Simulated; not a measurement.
# Sn, r2SCAN50: a self-consistent calculation at fixed positions

Program: an electronic-structure code (development build), plane waves with its own PAW datasets. The system is an isolated atom, molecule or cluster in a periodic box.

## Input

Lengths are in Å, energies in eV and positions fractional. Keys for the starting density, mixing and convergence are left out.

```yaml
crystal:
  lattice:
    - [8.198105, 0.0, 0.0]
    - [0.0, 8.832414, 0.0]
    - [0.0, 0.0, 8.545155]
  atoms:
    - { symbol: Sn, position: [0.5, 0.5, 0.5], spin: 2.0 }
kpoints:
  mp_grid: { grid: [1, 1, 1], shift: [0, 0, 0] }
magnetization:
  spin_polarized: true
scf:
  occupations: { method: fermi_dirac, width: 0.031 }
hamiltonian:
  pseudopotentials: { kind: paw }
  xc: r2scan50
basis:
  ecutwfc: 500
```

## Result

- Free energy: -6035.3286 eV per cell, -6035.3286 eV per atom (its zero depends on the PAW datasets)
- Valence electrons: 14
- Spin: collinear
- Total spin moment of the cell: about 2.0 μB

Electrons near each atom are the smooth valence density's integral over a sphere (radii in Å: Sn 1.40). The spheres may overlap, only waves up to 11 Å⁻¹ are summed, and the values aren't ionic charges. The spin moments are the program's own, from other spheres that don't overlap.

| Atom | Electrons | Spin moment, μB |
|---|---|---|
| Sn 1 | 11.96 | 1.98 |

Long-wave Fourier components of the smooth valence density, as its integral over the cell times exp(-iG·r), in electrons:

| h k l | d, Å | Re | Im |
|---|---|---|---|
| 0 1 0 | 8.832 | -12.8 | 0.00 |
| 0 0 1 | 8.545 | -12.8 | 0.00 |
| 1 0 0 | 8.198 | -12.8 | 0.00 |
| 0 1 1 | 6.141 | 11.9 | 0.00 |
| 0 1 -1 | 6.141 | 11.9 | 0.00 |
| 1 1 0 | 6.009 | 11.8 | 0.00 |
| 1 -1 0 | 6.009 | 11.8 | 0.00 |
| 1 0 1 | 5.916 | 12.1 | 0.00 |
| 1 0 -1 | 5.916 | 11.6 | 0.00 |
| 1 1 1 | 4.915 | -11.2 | 0.00 |
| 1 1 -1 | 4.915 | -10.8 | 0.00 |
| 1 -1 1 | 4.915 | -11.2 | 0.00 |
| 1 -1 -1 | 4.915 | -10.8 | 0.00 |
| 0 2 0 | 4.416 | 10.3 | 0.00 |

This state isn't known to be the ground state.
